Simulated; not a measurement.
# As2Mg2Na2, r2SCAN: a self-consistent calculation at fixed positions

Program: an electronic-structure code (development build), plane waves with its own PAW datasets. The cell is a crystal's, with a point defect. It was generated, and needn't be a real material.

## Input

Lengths are in Å, energies in eV and positions fractional. Keys for the starting density, mixing and convergence are left out.

```yaml
crystal:
  lattice:
    - [4.383351, -0.020129, -0.052224]
    - [-0.020129, 4.203917, 0.047667]
    - [-0.0843, 0.076946, 7.11798]
  atoms:
    - { symbol: As, position: [0.173327, 0.222927, 0.239215] }
    - { symbol: Mg, position: [0.774016, 0.726402, 0.799801] }
    - { symbol: Mg, position: [0.688963, 0.238118, 0.015188] }
    - { symbol: As, position: [0.290668, 0.783798, 0.00616] }
    - { symbol: Na, position: [0.252015, 0.238716, 0.606396] }
    - { symbol: Na, position: [0.743038, 0.739944, 0.352527] }
kpoints:
  mp_grid: { grid: [4, 4, 3], shift: [0.0, 0.5, 0.5] }
magnetization:
  spin_polarized: false
scf:
  occupations: { method: fermi_dirac }
  lower_state_search: "off"
hamiltonian:
  pseudopotentials: { kind: paw }
  xc: r2scan
basis:
  ecutwfc: 500
```

## Result

- Free energy: -16559.4832 eV per cell, -2759.9139 eV per atom (its zero depends on the PAW datasets)
- Energy extrapolated to zero smearing: -16559.4583 eV per cell
- Valence electrons: 68
- k-points at the start of the run: 24
- Spin: not polarised

Electrons near each atom are the smooth valence density's integral over a sphere (radii in Å: As 1.40, Mg 1.40, Na 1.40). The spheres may overlap, only waves up to 11 Å⁻¹ are summed, and the values aren't ionic charges.

| Atom | Electrons |
|---|---|
| As 1 | 14.12 |
| Mg 2 | 9.06 |
| Mg 3 | 9.12 |
| As 4 | 14.14 |
| Na 5 | 8.32 |
| Na 6 | 8.30 |

Long-wave Fourier components of the smooth valence density, as the integral over the cell of the density times exp(-iG·r), in electrons:

| h k l | d, Å | Re | Im |
|---|---|---|---|
| 0 0 1 | 7.115 | 15.2 | -7.98 |
| 1 0 0 | 4.382 | 0.32 | -7.02 |
| 0 1 0 | 4.203 | 4.09 | -0.26 |
| 1 0 -1 | 3.771 | 2.18 | 2.79 |
| 1 0 1 | 3.693 | -11.8 | -4.49 |
| 0 1 1 | 3.654 | -5.98 | 3.86 |
| 0 1 -1 | 3.584 | 11.0 | 8.72 |
| 0 0 2 | 3.558 | 0.95 | 0.68 |
| 1 -1 0 | 3.047 | 12.8 | -1.41 |
| 1 1 0 | 3.020 | -13.0 | -8.70 |
| 1 -1 -1 | 2.834 | -27.6 | 1.68 |
| 1 0 -2 | 2.795 | 6.95 | -3.89 |
| 1 1 -1 | 2.780 | 26.8 | -2.29 |
| 1 1 1 | 2.779 | 14.9 | 0.33 |

This state isn't known to be the ground state.
